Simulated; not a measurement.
# Cs2Cl6Re, r2SCAN: a self-consistent calculation at fixed positions

Program: an electronic-structure code (development build), plane waves with its own PAW datasets. The cell is strained, with displaced atoms. It was generated, and needn't be a real material.

## Input

Lengths are in Å, energies in eV and positions fractional. Keys for the starting density, mixing and convergence are left out.

```yaml
crystal:
  lattice:
    - [0.081717, 5.238427, 5.184711]
    - [5.316768, 0.083377, 5.18305]
    - [5.270287, 5.190286, 0.129858]
  atoms:
    - { symbol: Cs, position: [0.274493, 0.243522, 0.240804] }
    - { symbol: Cs, position: [0.729448, 0.75199, 0.770018] }
    - { symbol: Cl, position: [0.779208, 0.234059, 0.226034] }
    - { symbol: Cl, position: [0.244014, 0.771183, 0.214624] }
    - { symbol: Cl, position: [0.242128, 0.764538, 0.758738] }
    - { symbol: Cl, position: [0.781661, 0.220793, 0.763753] }
    - { symbol: Cl, position: [0.233023, 0.229428, 0.757676] }
    - { symbol: Cl, position: [0.795654, 0.760021, 0.216341] }
    - { symbol: Re, position: [0.993949, 0.006639, 0.000988] }
kpoints:
  mp_grid: { grid: [3, 3, 3], shift: [0.5, 0.0, 0.0] }
magnetization:
  spin_polarized: false
scf:
  occupations: { method: fermi_dirac }
  lower_state_search: "off"
hamiltonian:
  pseudopotentials: { kind: paw }
  xc: r2scan
basis:
  ecutwfc: 500
```

## Result

- Free energy: -28767.1233 eV per cell, -3196.3470 eV per atom (its zero depends on the PAW datasets)
- Energy extrapolated to zero smearing: -28766.9381 eV per cell
- Valence electrons: 75
- k-points at the start of the run: 14
- Spin: not polarised

Electrons near each atom are the smooth valence density's integral over a sphere (radii in Å: Cs 1.40, Cl 1.28, Re 1.40). The spheres may overlap, only waves up to 11 Å⁻¹ are summed, and the values aren't ionic charges.

| Atom | Electrons |
|---|---|
| Cs 1 | 6.68 |
| Cs 2 | 6.68 |
| Cl 3 | 6.24 |
| Cl 4 | 6.25 |
| Cl 5 | 6.21 |
| Cl 6 | 6.27 |
| Cl 7 | 6.26 |
| Cl 8 | 6.29 |
| Re 9 | 13.55 |

Long-wave Fourier components of the smooth valence density, as the integral over the cell of the density times exp(-iG·r), in electrons:

| h k l | d, Å | Re | Im |
|---|---|---|---|
| 1 1 1 | 6.096 | 17.2 | -0.08 |
| 1 0 0 | 5.970 | 15.7 | -0.03 |
| 0 1 0 | 5.965 | 16.9 | -0.37 |
| 0 0 1 | 5.894 | 18.1 | 0.26 |
| 0 1 1 | 5.251 | 11.3 | 1.40 |
| 1 0 1 | 5.171 | 11.5 | 0.76 |
| 1 1 0 | 5.117 | 11.7 | -0.77 |
| 1 2 1 | 3.711 | 9.64 | -0.74 |
| 1 1 2 | 3.696 | 9.56 | -0.77 |
| 2 1 1 | 3.684 | 9.86 | 0.32 |
| 1 -1 0 | 3.673 | 9.42 | 1.02 |
| 1 0 -1 | 3.620 | 9.48 | 1.73 |
| 0 1 -1 | 3.592 | 9.54 | 0.44 |
| 1 2 2 | 3.190 | 8.93 | -0.41 |

This state isn't known to be the ground state.
